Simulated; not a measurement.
# K, HSE06: a self-consistent calculation at fixed positions

Program: an electronic-structure code (development build), plane waves with its own PAW datasets. The system is an isolated atom, molecule or cluster in a periodic box.

## Input

Lengths are in Å, energies in eV and positions fractional. Keys for the starting density, mixing and convergence are left out.

```yaml
crystal:
  lattice:
    - [10.861911, 0.0, 0.0]
    - [0.0, 11.063285, 0.0]
    - [0.0, 0.0, 11.350142]
  atoms:
    - { symbol: K, position: [0.5, 0.5, 0.5], spin: 1.0 }
kpoints:
  mp_grid: { grid: [1, 1, 1], shift: [0, 0, 0] }
magnetization:
  spin_polarized: true
scf:
  occupations: { method: fermi_dirac }
hamiltonian:
  pseudopotentials: { kind: paw }
  xc: hse06
basis:
  ecutwfc: 420
```

## Result

- Free energy: -1537.8519 eV per cell, -1537.8519 eV per atom (its zero depends on the PAW datasets)
- Valence electrons: 9
- k-points at the start of the run: 1
- Spin: collinear
- Total spin moment of the cell: about 1.0 μB

Electrons near each atom are the smooth valence density's integral over a sphere (radii in Å: K 1.40). The spheres may overlap, only waves up to 11 Å⁻¹ are summed, and the values aren't ionic charges. The spin moments are the program's own, from other spheres that don't overlap.

| Atom | Electrons | Spin moment, μB |
|---|---|---|
| K 1 | 7.79 | 0.95 |

Long-wave Fourier components of the smooth valence density, as its integral over the cell times exp(-iG·r), in electrons:

| h k l | d, Å | Re | Im |
|---|---|---|---|
| 0 0 1 | 11.350 | -8.39 | 0.00 |
| 0 1 0 | 11.063 | -8.36 | 0.00 |
| 1 0 0 | 10.862 | -8.34 | 0.00 |
| 0 1 1 | 7.922 | 7.90 | 0.00 |
| 0 1 -1 | 7.922 | 7.90 | 0.00 |
| 1 0 1 | 7.848 | 7.88 | 0.00 |
| 1 0 -1 | 7.848 | 7.88 | 0.00 |
| 1 1 0 | 7.751 | 7.86 | 0.00 |
| 1 -1 0 | 7.751 | 7.86 | 0.00 |
| 1 1 1 | 6.401 | -7.48 | 0.00 |
| 1 1 -1 | 6.401 | -7.48 | 0.00 |
| 1 -1 1 | 6.401 | -7.48 | 0.00 |
| 1 -1 -1 | 6.401 | -7.48 | 0.00 |
| 0 0 2 | 5.675 | 7.21 | 0.00 |

This state isn't known to be the ground state.
